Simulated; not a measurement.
# Tl4As2S4, RPBE: a self-consistent calculation at fixed positions

Program: an electronic-structure code (development build), plane waves with its own PAW datasets. The cell is a known structure type with other elements put in, then strained and with its atoms displaced. It was generated, and needn't be a real material.

## Input

Lengths are in Å, energies in eV and positions fractional. Keys for the starting density, mixing and convergence are left out.

```yaml
crystal:
  lattice:
    - [-0.01316, 4.142293, 0.020842]
    - [5.593858, -2.089014, -0.020508]
    - [-0.034402, 2.011833, -11.766572]
  atoms:
    - { symbol: Tl, position: [0.901206, 0.762767, 0.82105] }
    - { symbol: Tl, position: [0.100688, 0.273487, 0.165279] }
    - { symbol: Tl, position: [0.79542, 0.239874, 0.584997] }
    - { symbol: Tl, position: [0.138651, 0.72159, 0.413403] }
    - { symbol: As, position: [0.405675, 0.778275, 0.983165] }
    - { symbol: As, position: [0.510136, 0.202757, 0.013781] }
    - { symbol: S, position: [0.261339, 0.186352, 0.742196] }
    - { symbol: S, position: [0.818679, 0.814267, 0.238819] }
    - { symbol: S, position: [0.559651, 0.793841, 0.596982] }
    - { symbol: S, position: [0.455452, 0.223535, 0.398527] }
kpoints:
  mp_grid: { grid: [5, 3, 2], shift: [0.0, 0.5, 0.0] }
magnetization:
  spin_polarized: false
scf:
  occupations: { method: fermi_dirac }
  lower_state_search: "off"
hamiltonian:
  pseudopotentials: { kind: paw }
  xc: rpbe
basis:
  ecutwfc: 420
```

## Result

- Free energy: -59178.8860 eV per cell, -5917.8886 eV per atom (its zero depends on the PAW datasets)
- Energy extrapolated to zero smearing: -59178.7878 eV per cell
- Valence electrons: 106
- k-points at the start of the run: 16
- Spin: not polarised

Electrons near each atom are the smooth valence density's integral over a sphere (radii in Å: Tl 1.40, As 1.40, S 1.32). The spheres may overlap, only waves up to 11 Å⁻¹ are summed, and the values aren't ionic charges.

| Atom | Electrons |
|---|---|
| Tl 1 | 11.24 |
| Tl 2 | 11.28 |
| Tl 3 | 11.21 |
| Tl 4 | 11.09 |
| As 5 | 13.87 |
| As 6 | 13.99 |
| S 7 | 5.18 |
| S 8 | 5.07 |
| S 9 | 5.16 |
| S 10 | 5.07 |

Long-wave Fourier components of the smooth valence density, as its integral over the cell times exp(-iG·r), in electrons:

| h k l | d, Å | Re | Im |
|---|---|---|---|
| 0 0 1 | 11.777 | 10.2 | 0.53 |
| 0 0 2 | 5.888 | 17.6 | -1.47 |
| 0 1 0 | 5.587 | 10.1 | 0.21 |
| 0 1 -1 | 5.049 | 11.4 | -3.11 |
| 0 1 1 | 5.047 | -1.62 | 3.68 |
| 0 1 -2 | 4.054 | 29.8 | 0.00 |
| 0 1 2 | 4.052 | -24.4 | -2.20 |
| 0 0 3 | 3.925 | 7.81 | -1.51 |
| 1 -1 0 | 3.846 | -10.3 | -4.58 |
| 1 -1 1 | 3.834 | 9.31 | 0.01 |
| 1 0 0 | 3.830 | -4.93 | -4.11 |
| 1 0 1 | 3.818 | -25.3 | -10.3 |
| 1 -1 -1 | 3.500 | 0.52 | -0.80 |
| 1 0 -1 | 3.489 | -5.59 | -4.34 |

This state isn't known to be the ground state.
